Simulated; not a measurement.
# O4S12Na12P4, PBE: a self-consistent calculation at fixed positions

Program: an electronic-structure code (development build), plane waves with its own PAW datasets. The cell is a crystal's, with a point defect. It was generated, and needn't be a real material.

## Input

Lengths are in Å, energies in eV and positions fractional. Keys for the starting density, mixing and convergence are left out.

```yaml
crystal:
  lattice:
    - [4.83504, 5.873621, 0.185129]
    - [4.737117, -5.983196, -6.128867]
    - [-4.825794, 5.675773, -5.900774]
  atoms:
    - { symbol: O, position: [0.786593, 0.298657, 0.093653] }
    - { symbol: O, position: [0.793209, 0.781828, 0.606599] }
    - { symbol: O, position: [0.193821, 0.851884, 0.045561] }
    - { symbol: O, position: [0.188532, 0.359762, 0.537656] }
    - { symbol: S, position: [0.618057, 0.555535, 0.184513] }
    - { symbol: S, position: [0.637086, 0.06126, 0.667316] }
    - { symbol: S, position: [0.37054, 0.916373, 0.287793] }
    - { symbol: S, position: [0.372484, 0.424566, 0.785241] }
    - { symbol: Na, position: [0.332048, 0.41423, 0.331768] }
    - { symbol: Na, position: [0.314138, 0.913943, 0.842704] }
    - { symbol: Na, position: [0.687419, 0.075386, 0.167157] }
    - { symbol: Na, position: [0.708939, 0.619399, 0.673796] }
    - { symbol: S, position: [0.911517, 0.707311, 0.02952] }
    - { symbol: Na, position: [0.9229, 0.197949, 0.532995] }
    - { symbol: Na, position: [0.118275, 0.787385, 0.461789] }
    - { symbol: Na, position: [0.084837, 0.281337, 0.975123] }
    - { symbol: S, position: [0.693064, 0.376115, 0.403412] }
    - { symbol: S, position: [0.666606, 0.869413, 0.907367] }
    - { symbol: S, position: [0.291243, 0.15259, 0.1119] }
    - { symbol: S, position: [0.313184, 0.642354, 0.622416] }
    - { symbol: S, position: [0.061796, 0.543968, 0.224522] }
    - { symbol: Na, position: [0.047455, 0.030068, 0.735397] }
    - { symbol: S, position: [0.95584, 0.991558, 0.299046] }
    - { symbol: S, position: [0.966767, 0.495887, 0.798349] }
    - { symbol: P, position: [0.790829, 0.419276, 0.213469] }
    - { symbol: P, position: [0.787218, 0.925912, 0.708038] }
    - { symbol: P, position: [0.228315, 0.989457, 0.159332] }
    - { symbol: P, position: [0.202173, 0.481171, 0.69221] }
    - { symbol: Na, position: [0.378805, 0.669532, 0.04488] }
    - { symbol: Na, position: [0.374863, 0.161281, 0.548597] }
    - { symbol: Na, position: [0.631259, 0.776763, 0.428924] }
    - { symbol: Na, position: [0.615865, 0.292614, 0.915941] }
kpoints:
  mp_grid: { grid: [3, 2, 2], shift: [0.5, 0.5, 0.5] }
magnetization:
  spin_polarized: false
scf:
  occupations: { method: cold, width: 0.2843 }
  lower_state_search: "off"
hamiltonian:
  pseudopotentials: { kind: paw }
  xc: pbe
basis:
  ecutwfc: 420
```

## Result

- Free energy: -33967.4777 eV per cell, -1061.4837 eV per atom (its zero depends on the PAW datasets)
- Energy extrapolated to zero smearing: -33967.4037 eV per cell
- Valence electrons: 224
- k-points at the start of the run: 6
- Spin: not polarised

Electrons near each atom are the smooth valence density's integral over a sphere (radii in Å: O 0.95, S 1.32, Na 1.40, P 1.39). The spheres may overlap, only waves up to 11 Å⁻¹ are summed, and the values aren't ionic charges.

| Atom | Electrons |
|---|---|
| O 1 | 5.98 |
| O 2 | 5.94 |
| O 3 | 5.85 |
| O 4 | 5.74 |
| S 5 | 5.40 |
| S 6 | 5.52 |
| S 7 | 5.51 |
| S 8 | 5.69 |
| Na 9 | 8.32 |
| Na 10 | 8.34 |
| Na 11 | 8.26 |
| Na 12 | 8.76 |
| S 13 | 4.91 |
| Na 14 | 8.34 |
| Na 15 | 8.24 |
| Na 16 | 8.24 |
| S 17 | 5.53 |
| S 18 | 5.37 |
| S 19 | 5.89 |
| S 20 | 5.70 |
| S 21 | 5.31 |
| Na 22 | 8.73 |
| S 23 | 5.27 |
| S 24 | 5.52 |
| P 25 | 7.01 |
| P 26 | 6.50 |
| P 27 | 7.07 |
| P 28 | 6.84 |
| Na 29 | 8.21 |
| Na 30 | 8.21 |
| Na 31 | 8.29 |
| Na 32 | 8.25 |

Long-wave Fourier components of the smooth valence density, as the integral over the cell of the density times exp(-iG·r), in electrons:

| h k l | d, Å | Re | Im |
|---|---|---|---|
| 0 1 0 | 9.425 | 4.07 | -0.27 |
| 0 0 1 | 9.232 | -1.72 | 3.97 |
| 1 0 0 | 7.458 | 0.25 | -4.19 |
| 0 1 -1 | 7.395 | 4.96 | -7.09 |
| 1 -1 0 | 6.355 | 3.58 | 4.16 |
| 1 0 1 | 6.065 | -3.98 | 1.91 |
| 0 1 1 | 6.008 | -2.31 | -0.06 |
| 1 -1 1 | 5.846 | -29.3 | 3.82 |
| 1 0 -1 | 5.569 | -2.52 | -7.22 |
| 1 1 0 | 5.446 | 4.12 | -4.77 |
| 1 1 -1 | 4.808 | 13.8 | -1.06 |
| 1 -1 -1 | 4.782 | -17.3 | -20.3 |
| 0 2 0 | 4.712 | -6.62 | 11.9 |
| 0 0 2 | 4.616 | 7.07 | -18.5 |

This state isn't known to be the ground state.
